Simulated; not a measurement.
# Ho2BaNiS5, r2SCAN: a self-consistent calculation at fixed positions

Program: an electronic-structure code (development build), plane waves with its own PAW datasets. The cell is a known structure type with other elements put in, at an estimated volume. It was generated, and needn't be a real material.

## Input

Lengths are in Å, energies in eV and positions fractional. Keys for the starting density, mixing and convergence are left out.

```yaml
crystal:
  lattice:
    - [0.0, 6.501446, 0.0]
    - [4.25859, 0.0, 0.0]
    - [2.129295, 3.250723, -6.392388]
  atoms:
    - { symbol: Ho, position: [0.2025, 0.7025, 0.595] }
    - { symbol: Ho, position: [0.7975, 0.2975, 0.405] }
    - { symbol: Ba, position: [0.5, 0.5, 0.0] }
    - { symbol: Ni, position: [0.0, 0.0, 0.0] }
    - { symbol: S, position: [0.3909, 0.1495, 0.701] }
    - { symbol: S, position: [0.9081, 0.1495, 0.701] }
    - { symbol: S, position: [0.6091, 0.8505, 0.299] }
    - { symbol: S, position: [0.0919, 0.8505, 0.299] }
    - { symbol: S, position: [0.0, 0.5, 0.0] }
kpoints:
  mp_grid: { grid: [3, 5, 3], shift: [0.0, 0.5, 0.5] }
magnetization:
  spin_polarized: false
scf:
  occupations: { method: fermi_dirac }
hamiltonian:
  pseudopotentials: { kind: paw }
  xc: r2scan
basis:
  ecutwfc: 500
```

## Result

- Free energy: -39009.8767 eV per cell, -4334.4307 eV per atom (its zero depends on the PAW datasets)
- Energy extrapolated to zero smearing: -39009.5286 eV per cell
- Valence electrons: 100
- k-points at the start of the run: 23 (the crystal's symmetry wasn't imposed)
- Spin: not polarised

Electrons near each atom are the smooth valence density's integral over a sphere (radii in Å: Ho 1.40, Ba 1.40, Ni 1.38, S 1.32). The spheres may overlap, only waves up to 11 Å⁻¹ are summed, and the values aren't ionic charges.

| Atom | Electrons |
|---|---|
| Ho 1 | 19.11 |
| Ho 2 | 19.11 |
| Ba 3 | 7.36 |
| Ni 4 | 17.97 |
| S 5 | 5.51 |
| S 6 | 5.51 |
| S 7 | 5.51 |
| S 8 | 5.51 |
| S 9 | 5.81 |

Long-wave Fourier components of the smooth valence density, as its integral over the cell times exp(-iG·r), in electrons:

| h k l | d, Å | Re | Im |
|---|---|---|---|
| 0 0 1 | 6.392 | -7.59 | 0.00 |
| 1 0 0 | 5.795 | 25.6 | 0.00 |
| 1 0 1 | 5.795 | 25.6 | 0.00 |
| 0 1 0 | 4.040 | 5.89 | 0.00 |
| 0 1 1 | 4.040 | 5.89 | 0.00 |
| 1 0 2 | 3.564 | -10.6 | 0.00 |
| 1 0 -1 | 3.564 | -10.6 | 0.00 |
| 1 1 1 | 3.562 | -13.8 | 0.00 |
| 1 -1 0 | 3.562 | -13.8 | 0.00 |
| 2 0 1 | 3.251 | 37.2 | 0.00 |
| 0 0 2 | 3.196 | 21.4 | 0.00 |
| 1 1 0 | 3.112 | 37.3 | 0.00 |
| 1 1 2 | 3.112 | 37.3 | 0.00 |
| 1 -1 1 | 3.112 | 37.3 | 0.00 |

This state isn't known to be the ground state.
